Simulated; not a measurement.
# ZrK2Si2O6, a composed functional: a self-consistent calculation at fixed positions

Program: an electronic-structure code (development build), plane waves with its own PAW datasets. The cell is a known structure type with other elements put in, at an estimated volume. It was generated, and needn't be a real material.

## Input

Lengths are in Å, energies in eV and positions fractional. Keys for the starting density, mixing and convergence are left out.

```yaml
crystal:
  lattice:
    - [2.747629, 4.75903, 0.0]
    - [-2.747629, 4.75903, 0.0]
    - [0.0, -3.172687, 6.07394]
  atoms:
    - { symbol: Zr, position: [0.0, 0.0, 0.0] }
    - { symbol: K, position: [0.20963, 0.20963, 0.62889] }
    - { symbol: K, position: [0.79037, 0.79037, 0.37111] }
    - { symbol: Si, position: [0.4033, 0.4034, 0.21] }
    - { symbol: Si, position: [0.5967, 0.5966, 0.79] }
    - { symbol: O, position: [0.25359, 0.25359, 0.21267] }
    - { symbol: O, position: [0.70549, 0.25359, 0.21267] }
    - { symbol: O, position: [0.25359, 0.70549, 0.21267] }
    - { symbol: O, position: [0.29451, 0.74641, 0.78733] }
    - { symbol: O, position: [0.74641, 0.74641, 0.78733] }
    - { symbol: O, position: [0.74641, 0.29451, 0.78733] }
kpoints:
  mp_grid: { grid: [4, 4, 3], shift: [0.0, 0.0, 0.0] }
magnetization:
  spin_polarized: false
scf:
  occupations: { method: fermi_dirac }
  lower_state_search: "off"
hamiltonian:
  pseudopotentials: { kind: paw }
  xc: { exchange: pbe, correlation: none }
basis:
  ecutwfc: 420
```

## Result

- Free energy: -11767.8345 eV per cell, -1069.8031 eV per atom (its zero depends on the PAW datasets)
- Energy extrapolated to zero smearing: -11767.7613 eV per cell
- Valence electrons: 74
- k-points at the start of the run: 26
- Spin: not polarised

Electrons near each atom are the smooth valence density's integral over a sphere (radii in Å: Zr 1.40, K 1.40, Si 1.40, O 0.95). The spheres may overlap, only waves up to 11 Å⁻¹ are summed, and the values aren't ionic charges.

| Atom | Electrons |
|---|---|
| Zr 1 | 10.12 |
| K 2 | 7.86 |
| K 3 | 7.86 |
| Si 4 | 9.30 |
| Si 5 | 9.30 |
| O 6 | 5.99 |
| O 7 | 5.99 |
| O 8 | 5.99 |
| O 9 | 5.99 |
| O 10 | 5.99 |
| O 11 | 5.99 |

Long-wave Fourier components of the smooth valence density, as its integral over the cell times exp(-iG·r), in electrons:

| h k l | d, Å | Re | Im |
|---|---|---|---|
| 0 0 1 | 6.074 | 8.51 | 0.00 |
| 0 1 0 | 4.605 | 4.64 | 0.00 |
| 1 1 -1 | 4.605 | 4.64 | 0.00 |
| 1 0 0 | 4.605 | 4.64 | 0.00 |
| 0 1 -1 | 4.218 | 8.02 | 0.00 |
| 1 1 0 | 4.218 | 8.03 | 0.00 |
| 1 0 -1 | 4.218 | 8.03 | 0.00 |
| 0 0 2 | 3.037 | -20.9 | 0.00 |
| 0 1 -2 | 2.893 | 23.4 | 0.00 |
| 1 1 1 | 2.893 | 23.4 | 0.00 |
| 1 0 -2 | 2.893 | 23.4 | 0.00 |
| 1 2 -1 | 2.748 | 8.07 | 0.00 |
| 1 -1 0 | 2.748 | 8.07 | 0.00 |
| 2 1 -1 | 2.748 | 8.07 | 0.00 |

This state isn't known to be the ground state.
